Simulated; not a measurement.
# SiCl3, Hartree-Fock: a self-consistent calculation at fixed positions

Program: an electronic-structure code (development build), plane waves with its own PAW datasets. The cell is a known structure type with other elements put in, then strained and with its atoms displaced. It was generated, and needn't be a real material.

## Input

Lengths are in Å, energies in eV and positions fractional. Keys for the starting density, mixing and convergence are left out.

```yaml
crystal:
  lattice:
    - [4.413681, 0.022696, -0.042089]
    - [0.022696, 4.491735, -0.025865]
    - [-0.042089, -0.025865, 4.526869]
  atoms:
    - { symbol: Si, position: [0.007062, 0.008781, 0.979499] }
    - { symbol: Cl, position: [0.037753, 0.478777, 0.517733] }
    - { symbol: Cl, position: [0.532029, 0.027836, 0.499388] }
    - { symbol: Cl, position: [0.516377, 0.467705, 0.002265] }
kpoints:
  mp_grid: { grid: [2, 2, 2], shift: [0, 0, 0] }
magnetization:
  spin_polarized: false
scf:
  occupations: { method: fermi_dirac }
hamiltonian:
  pseudopotentials: { kind: paw }
  xc: hf
basis:
  ecutwfc: 420
```

## Result

The hybrid ran on the mesh above. Its free energy and density were then corrected to a 4×4×4 mesh, by adding the change that a PBE run showed between the two meshes.

- Free energy: -3813.9010 eV per cell, -953.4753 eV per atom (its zero depends on the PAW datasets)
- Valence electrons: 25
- k-points at the start of the run: 8
- Spin: not polarised

Electrons near each atom are the smooth valence density's integral over a sphere (radii in Å: Si 1.40, Cl 1.28). The spheres may overlap, only waves up to 11 Å⁻¹ are summed, and the values aren't ionic charges.

| Atom | Electrons |
|---|---|
| Si 1 | 2.03 |
| Cl 2 | 6.09 |
| Cl 3 | 6.16 |
| Cl 4 | 6.15 |

Long-wave Fourier components of the smooth valence density, as its integral over the cell times exp(-iG·r), in electrons:

| h k l | d, Å | Re | Im |
|---|---|---|---|
| 0 0 1 | 4.526 | -3.49 | 0.70 |
| 0 1 0 | 4.491 | -3.41 | -2.69 |
| 1 0 0 | 4.413 | -3.56 | 0.30 |
| 0 1 -1 | 3.206 | -3.00 | 0.59 |
| 1 0 -1 | 3.190 | -2.94 | -0.13 |
| 0 1 1 | 3.170 | -2.88 | 0.04 |
| 1 1 0 | 3.164 | -2.64 | 2.03 |
| 1 -1 0 | 3.132 | -2.85 | 0.34 |
| 1 0 1 | 3.131 | -2.76 | 1.03 |
| 1 1 -1 | 2.619 | 8.52 | -0.75 |
| 1 -1 -1 | 2.582 | 8.32 | -1.63 |
| 1 -1 1 | 2.569 | 8.07 | -2.19 |
| 1 1 1 | 2.567 | 8.20 | -1.30 |
| 0 0 2 | 2.263 | 6.11 | -0.46 |

This state isn't known to be the ground state.
